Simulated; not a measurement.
# H4O4Pb4Br4, r2SCAN: a self-consistent calculation at fixed positions

Program: an electronic-structure code (development build), plane waves with its own PAW datasets. The cell is strained, with displaced atoms. It was generated, and needn't be a real material.

## Input

Lengths are in Å, energies in eV and positions fractional. Keys for the starting density, mixing and convergence are left out.

```yaml
crystal:
  lattice:
    - [7.512045, 0.011254, 0.050538]
    - [0.006225, 4.13831, -0.016073]
    - [0.068525, -0.039399, 10.256012]
  atoms:
    - { symbol: H, position: [0.297956, 0.246166, 0.381168] }
    - { symbol: H, position: [0.2006, 0.740979, 0.884921] }
    - { symbol: H, position: [0.799409, 0.252161, 0.11244] }
    - { symbol: H, position: [0.69662, 0.751725, 0.610049] }
    - { symbol: O, position: [0.38245, 0.248421, 0.46017] }
    - { symbol: O, position: [0.123737, 0.763363, 0.960431] }
    - { symbol: O, position: [0.877461, 0.246126, 0.037402] }
    - { symbol: O, position: [0.620113, 0.748989, 0.536913] }
    - { symbol: Pb, position: [0.194702, 0.230212, 0.081596] }
    - { symbol: Pb, position: [0.30967, 0.756778, 0.582754] }
    - { symbol: Pb, position: [0.697928, 0.244801, 0.412159] }
    - { symbol: Pb, position: [0.807174, 0.762629, 0.912289] }
    - { symbol: Br, position: [0.054526, 0.755782, 0.320932] }
    - { symbol: Br, position: [0.448901, 0.254062, 0.822094] }
    - { symbol: Br, position: [0.552397, 0.739175, 0.17838] }
    - { symbol: Br, position: [0.947817, 0.240315, 0.682551] }
kpoints:
  mp_grid: { grid: [3, 4, 2], shift: [0.5, 0.5, 0.5] }
magnetization:
  spin_polarized: false
scf:
  occupations: { method: gaussian, width: 0.0326 }
  lower_state_search: "off"
hamiltonian:
  pseudopotentials: { kind: paw }
  xc: r2scan
basis:
  ecutwfc: 500
```

## Result

- Free energy: -61201.2254 eV per cell, -3825.0766 eV per atom (its zero depends on the PAW datasets)
- Energy extrapolated to zero smearing: -61201.2254 eV per cell
- Valence electrons: 112
- k-points at the start of the run: 12
- Spin: not polarised

Electrons near each atom are the smooth valence density's integral over a sphere (radii in Å: H 0.66, O 0.95, Pb 1.40, Br 1.40). The spheres may overlap, only waves up to 11 Å⁻¹ are summed, and the values aren't ionic charges.

| Atom | Electrons |
|---|---|
| H 1 | 0.89 |
| H 2 | 1.06 |
| H 3 | 1.07 |
| H 4 | 1.09 |
| O 5 | 5.77 |
| O 6 | 5.84 |
| O 7 | 5.84 |
| O 8 | 5.85 |
| Pb 9 | 11.77 |
| Pb 10 | 11.77 |
| Pb 11 | 11.75 |
| Pb 12 | 11.76 |
| Br 13 | 6.07 |
| Br 14 | 6.07 |
| Br 15 | 6.07 |
| Br 16 | 6.07 |

Long-wave Fourier components of the smooth valence density, as its integral over the cell times exp(-iG·r), in electrons:

| h k l | d, Å | Re | Im |
|---|---|---|---|
| 0 0 1 | 10.255 | 0.27 | 0.07 |
| 1 0 0 | 7.511 | -0.21 | 0.14 |
| 1 0 1 | 6.099 | 21.1 | -0.01 |
| 1 0 -1 | 6.021 | 21.0 | -0.49 |
| 0 0 2 | 5.128 | 27.4 | 1.21 |
| 1 0 2 | 4.262 | -18.6 | -0.35 |
| 1 0 -2 | 4.209 | 17.9 | -1.39 |
| 0 1 0 | 4.138 | 3.22 | 0.03 |
| 0 1 -1 | 3.848 | 11.2 | -0.65 |
| 0 1 1 | 3.827 | -8.97 | -0.34 |
| 2 0 0 | 3.756 | -15.7 | 0.62 |
| 1 1 0 | 3.629 | 1.79 | -1.00 |
| 1 -1 0 | 3.620 | 1.09 | -0.42 |
| 2 0 1 | 3.542 | -14.4 | -0.06 |

This state isn't known to be the ground state.
